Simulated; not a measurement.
# Eu2O4Bi2Sb2, r2SCAN: a self-consistent calculation at fixed positions

Program: an electronic-structure code (development build), plane waves with its own PAW datasets. The cell is a known structure type with other elements put in, then strained and with its atoms displaced. It was generated, and needn't be a real material.

## Input

Lengths are in Å, energies in eV and positions fractional. Keys for the starting density, mixing and convergence are left out.

```yaml
crystal:
  lattice:
    - [5.791567, -0.01274, 0.006304]
    - [2.909716, -6.308095, 0.001901]
    - [-0.005943, -0.001078, -5.46249]
  atoms:
    - { symbol: Eu, position: [0.872047, 0.262142, 0.756857] }
    - { symbol: Eu, position: [0.132681, 0.748436, 0.250727] }
    - { symbol: O, position: [0.288047, 0.993117, 0.998387] }
    - { symbol: O, position: [0.720335, 0.998821, 0.504142] }
    - { symbol: O, position: [0.711792, 0.992971, 0.992286] }
    - { symbol: O, position: [0.274194, 0.004397, 0.514201] }
    - { symbol: Bi, position: [0.247532, 0.501915, 0.745106] }
    - { symbol: Bi, position: [0.749501, 0.494931, 0.261112] }
    - { symbol: Sb, position: [0.562533, 0.862826, 0.74386] }
    - { symbol: Sb, position: [0.425906, 0.134366, 0.252368] }
kpoints:
  mp_grid: { grid: [4, 3, 4], shift: [0.5, 0.5, 0.0] }
magnetization:
  spin_polarized: false
scf:
  occupations: { method: fermi_dirac }
  lower_state_search: standard
hamiltonian:
  pseudopotentials: { kind: paw }
  xc: r2scan
basis:
  ecutwfc: 500
```

## Result

- Free energy: -57643.9435 eV per cell, -5764.3943 eV per atom (its zero depends on the PAW datasets)
- Energy extrapolated to zero smearing: -57643.8171 eV per cell
- Valence electrons: 118
- k-points at the start of the run: 24
- Spin: not polarised

Electrons near each atom are the smooth valence density's integral over a sphere (radii in Å: Eu 1.40, O 0.95, Bi 1.40, Sb 1.40). The spheres may overlap, only waves up to 11 Å⁻¹ are summed, and the values aren't ionic charges.

| Atom | Electrons |
|---|---|
| Eu 1 | 14.62 |
| Eu 2 | 14.61 |
| O 3 | 5.78 |
| O 4 | 5.75 |
| O 5 | 5.76 |
| O 6 | 5.78 |
| Bi 7 | 12.99 |
| Bi 8 | 12.98 |
| Sb 9 | 13.52 |
| Sb 10 | 13.31 |

Long-wave Fourier components of the smooth valence density, as its integral over the cell times exp(-iG·r), in electrons:

| h k l | d, Å | Re | Im |
|---|---|---|---|
| 0 1 0 | 6.302 | 12.7 | 0.32 |
| 0 0 1 | 5.463 | -1.33 | 1.00 |
| 1 1 0 | 5.271 | -7.39 | -2.00 |
| 1 0 0 | 5.254 | -7.83 | -1.10 |
| 0 1 1 | 4.128 | 7.74 | -0.25 |
| 0 1 -1 | 4.127 | -6.43 | -0.10 |
| 1 1 -1 | 3.797 | -5.09 | 0.96 |
| 1 0 -1 | 3.791 | 5.65 | -0.05 |
| 1 1 1 | 3.790 | 5.51 | -0.98 |
| 1 0 1 | 3.783 | -5.46 | -0.11 |
| 1 2 0 | 3.408 | -26.0 | 0.84 |
| 1 -1 0 | 3.393 | -25.5 | -0.33 |
| 0 2 0 | 3.151 | 12.4 | 2.21 |
| 2 1 0 | 2.896 | 34.6 | 0.10 |

This state isn't known to be the ground state.
